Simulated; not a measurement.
# Au2ScOs2, a composed functional: a self-consistent calculation at fixed positions

Program: an electronic-structure code (development build), plane waves with its own PAW datasets. The cell is a known structure type with other elements put in, at an estimated volume. It was generated, and needn't be a real material.

## Input

Lengths are in Å, energies in eV and positions fractional. Keys for the starting density, mixing and convergence are left out.

```yaml
crystal:
  lattice:
    - [0.0, 4.20417594, 0.0]
    - [4.20417594, 0.0, 0.0]
    - [2.10208797, 2.10208797, -5.05777722]
  atoms:
    - { symbol: Au, position: [0.75, 0.25, 0.5] }
    - { symbol: Au, position: [0.25, 0.75, 0.5] }
    - { symbol: Sc, position: [0.0, 0.0, 0.0] }
    - { symbol: Os, position: [0.3881, 0.3881, 0.2238] }
    - { symbol: Os, position: [0.6119, 0.6119, 0.7762] }
kpoints:
  mp_grid: { grid: [5, 5, 4], shift: [0.0, 0.0, 0.0] }
magnetization:
  spin_polarized: false
scf:
  occupations: { method: fermi_dirac }
  lower_state_search: "off"
hamiltonian:
  pseudopotentials: { kind: paw }
  xc: { exchange: { slater: 0.55, rpbe: 0.45 }, correlation: lda }
basis:
  ecutwfc: 420
```

## Result

- Free energy: -50769.2911 eV per cell, -10153.8582 eV per atom (its zero depends on the PAW datasets)
- Energy extrapolated to zero smearing: -50769.2208 eV per cell
- Valence electrons: 81
- k-points at the start of the run: 33
- Spin: not polarised

Electrons near each atom are the smooth valence density's integral over a sphere (radii in Å: Au 1.40, Sc 1.40, Os 1.40). The spheres may overlap, only waves up to 11 Å⁻¹ are summed, and the values aren't ionic charges.

| Atom | Electrons |
|---|---|
| Au 1 | 18.31 |
| Au 2 | 18.31 |
| Sc 3 | 9.34 |
| Os 4 | 15.28 |
| Os 5 | 15.28 |

Long-wave Fourier components of the smooth valence density, as its integral over the cell times exp(-iG·r), in electrons:

| h k l | d, Å | Re | Im |
|---|---|---|---|
| 0 0 1 | 5.058 | -18.6 | 0.00 |
| 0 1 0 | 3.882 | -9.64 | 0.00 |
| 0 1 1 | 3.882 | -9.64 | 0.00 |
| 1 0 0 | 3.882 | -9.64 | 0.00 |
| 1 0 1 | 3.882 | -9.64 | 0.00 |
| 1 1 1 | 2.973 | 0.91 | 0.00 |
| 1 -1 0 | 2.973 | 0.91 | 0.00 |
| 0 1 2 | 2.630 | 13.5 | 0.00 |
| 0 1 -1 | 2.630 | 13.5 | 0.00 |
| 1 0 2 | 2.630 | 13.5 | 0.00 |
| 1 0 -1 | 2.630 | 13.5 | 0.00 |
| 1 1 0 | 2.563 | 27.9 | 0.00 |
| 1 1 2 | 2.563 | 27.9 | 0.00 |
| 1 -1 1 | 2.563 | 27.9 | 0.00 |

This state isn't known to be the ground state.
